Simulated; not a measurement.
# Ho4Br4O4, r2SCAN: a self-consistent calculation at fixed positions

Program: an electronic-structure code (development build), plane waves with its own PAW datasets. The cell is a known structure type with other elements put in, at an estimated volume. It was generated, and needn't be a real material.

## Input

Lengths are in Å, energies in eV and positions fractional. Keys for the starting density, mixing and convergence are left out.

```yaml
crystal:
  lattice:
    - [3.80177664, 3.80177664, 0.0]
    - [3.80177664, -3.80177664, 0.0]
    - [0.0, 0.0, 8.43649869]
  atoms:
    - { symbol: Ho, position: [0.25, 0.5, 0.36724] }
    - { symbol: Ho, position: [0.75, 0.0, 0.36724] }
    - { symbol: Ho, position: [0.25, 0.0, 0.63276] }
    - { symbol: Ho, position: [0.75, 0.5, 0.63276] }
    - { symbol: Br, position: [0.25, 0.0, 0.1718] }
    - { symbol: Br, position: [0.75, 0.5, 0.1718] }
    - { symbol: Br, position: [0.25, 0.5, 0.8282] }
    - { symbol: Br, position: [0.75, 0.0, 0.8282] }
    - { symbol: O, position: [0.0, 0.75, 0.5] }
    - { symbol: O, position: [0.5, 0.25, 0.5] }
    - { symbol: O, position: [0.0, 0.25, 0.5] }
    - { symbol: O, position: [0.5, 0.75, 0.5] }
kpoints:
  mp_grid: { grid: [4, 4, 2], shift: [0.5, 0.5, 0.5] }
magnetization:
  spin_polarized: true
scf:
  occupations: { method: gaussian, width: 0.1986 }
hamiltonian:
  pseudopotentials: { kind: paw }
  xc: r2scan
total_charge: -2
basis:
  ecutwfc: 500
```

## Result

- Free energy: -58779.8406 eV per cell, -4898.3200 eV per atom (its zero depends on the PAW datasets)
- Energy extrapolated to zero smearing: -58779.7512 eV per cell
- Valence electrons: 138
- k-points at the start of the run: 16 (the crystal's symmetry wasn't imposed)
- Spin: collinear
- Total spin moment of the cell: about 14.0 μB

Electrons near each atom are the smooth valence density's integral over a sphere (radii in Å: Ho 1.40, Br 1.40, O 0.95). The spheres may overlap, only waves up to 11 Å⁻¹ are summed, and the values aren't ionic charges. The spin moments are the program's own, from other spheres that don't overlap.

| Atom | Electrons | Spin moment, μB |
|---|---|---|
| Ho 1 | 19.22 | 3.46 |
| Ho 2 | 19.22 | 3.46 |
| Ho 3 | 19.22 | 3.46 |
| Ho 4 | 19.22 | 3.46 |
| Br 5 | 6.23 | -0.01 |
| Br 6 | 6.23 | -0.01 |
| Br 7 | 6.23 | -0.01 |
| Br 8 | 6.23 | -0.01 |
| O 9 | 5.86 | 0.00 |
| O 10 | 5.86 | 0.00 |
| O 11 | 5.86 | 0.00 |
| O 12 | 5.86 | 0.00 |

Long-wave Fourier components of the smooth valence density, as its integral over the cell times exp(-iG·r), in electrons:

| h k l | d, Å | Re | Im |
|---|---|---|---|
| 0 0 1 | 8.437 | -64.1 | 0.00 |
| 0 0 2 | 4.218 | 5.18 | 0.00 |
| 1 1 1 | 3.466 | 31.0 | 0.00 |
| 1 1 -1 | 3.466 | -31.0 | 0.00 |
| 1 -1 1 | 3.466 | 31.0 | 0.00 |
| 1 -1 -1 | 3.466 | -31.0 | 0.00 |
| 1 1 2 | 2.824 | -60.7 | 0.00 |
| 1 1 -2 | 2.824 | 60.7 | 0.00 |
| 1 -1 2 | 2.824 | -60.7 | 0.00 |
| 1 -1 -2 | 2.824 | 60.7 | 0.00 |
| 0 0 3 | 2.812 | 14.4 | 0.00 |
| 0 2 0 | 2.688 | 42.3 | 0.00 |
| 2 0 0 | 2.688 | -42.3 | 0.00 |
| 0 2 1 | 2.561 | -12.3 | 0.00 |

This state isn't known to be the ground state. An open f shell has many self-consistent states, and a run often ends in a higher one.
